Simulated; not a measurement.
# LuKS2, PBE: a self-consistent calculation at fixed positions

Program: an electronic-structure code (development build), plane waves with its own PAW datasets. The cell is strained, with displaced atoms. It was generated, and needn't be a real material.

## Input

Lengths are in Å, energies in eV and positions fractional. Keys for the starting density, mixing and convergence are left out.

```yaml
crystal:
  lattice:
    - [3.880173, 0.000684, -0.004054]
    - [-1.939495, 3.370638, 0.00324]
    - [-1.947373, 1.125905, 7.177161]
  atoms:
    - { symbol: Lu, position: [0.55502, 0.55149, 0.521566] }
    - { symbol: K, position: [0.031812, 0.989869, 0.000847] }
    - { symbol: S, position: [0.18096, 0.755968, 0.689932] }
    - { symbol: S, position: [0.776149, 0.270545, 0.325129] }
kpoints:
  mp_grid: { grid: [5, 5, 3], shift: [0.5, 0.5, 0.5] }
magnetization:
  spin_polarized: false
scf:
  occupations: { method: fermi_dirac, width: 0.0114 }
hamiltonian:
  pseudopotentials: { kind: paw }
  xc: pbe
basis:
  ecutwfc: 420
```

## Result

- Free energy: -18080.8152 eV per cell, -4520.2038 eV per atom (its zero depends on the PAW datasets)
- Energy extrapolated to zero smearing: -18080.8152 eV per cell
- Valence electrons: 46
- k-points at the start of the run: 38
- Spin: not polarised

Electrons near each atom are the smooth valence density's integral over a sphere (radii in Å: Lu 1.40, K 1.40, S 1.32). The spheres may overlap, only waves up to 11 Å⁻¹ are summed, and the values aren't ionic charges.

| Atom | Electrons |
|---|---|
| Lu 1 | 23.15 |
| K 2 | 7.87 |
| S 3 | 5.62 |
| S 4 | 5.47 |

Long-wave Fourier components of the smooth valence density, as its integral over the cell times exp(-iG·r), in electrons:

| h k l | d, Å | Re | Im |
|---|---|---|---|
| 0 0 1 | 7.175 | -19.3 | 3.22 |
| 0 0 2 | 3.587 | 19.3 | -4.66 |
| 0 1 0 | 3.330 | -12.0 | 6.18 |
| 1 -1 -1 | 3.323 | -11.6 | -3.16 |
| 1 0 0 | 3.322 | -9.76 | 5.32 |
| 0 1 1 | 3.217 | 16.0 | -6.92 |
| 1 0 -1 | 3.212 | 16.8 | -5.92 |
| 1 -1 0 | 3.208 | 17.3 | -3.09 |
| 0 1 -1 | 2.856 | 25.9 | -2.95 |
| 1 -1 -2 | 2.854 | 24.8 | 4.18 |
| 1 0 1 | 2.850 | 23.1 | -8.33 |
| 0 1 2 | 2.655 | -5.48 | 8.60 |
| 1 0 -2 | 2.652 | -9.38 | 0.91 |
| 1 -1 1 | 2.647 | -8.81 | 1.77 |

This state isn't known to be the ground state.
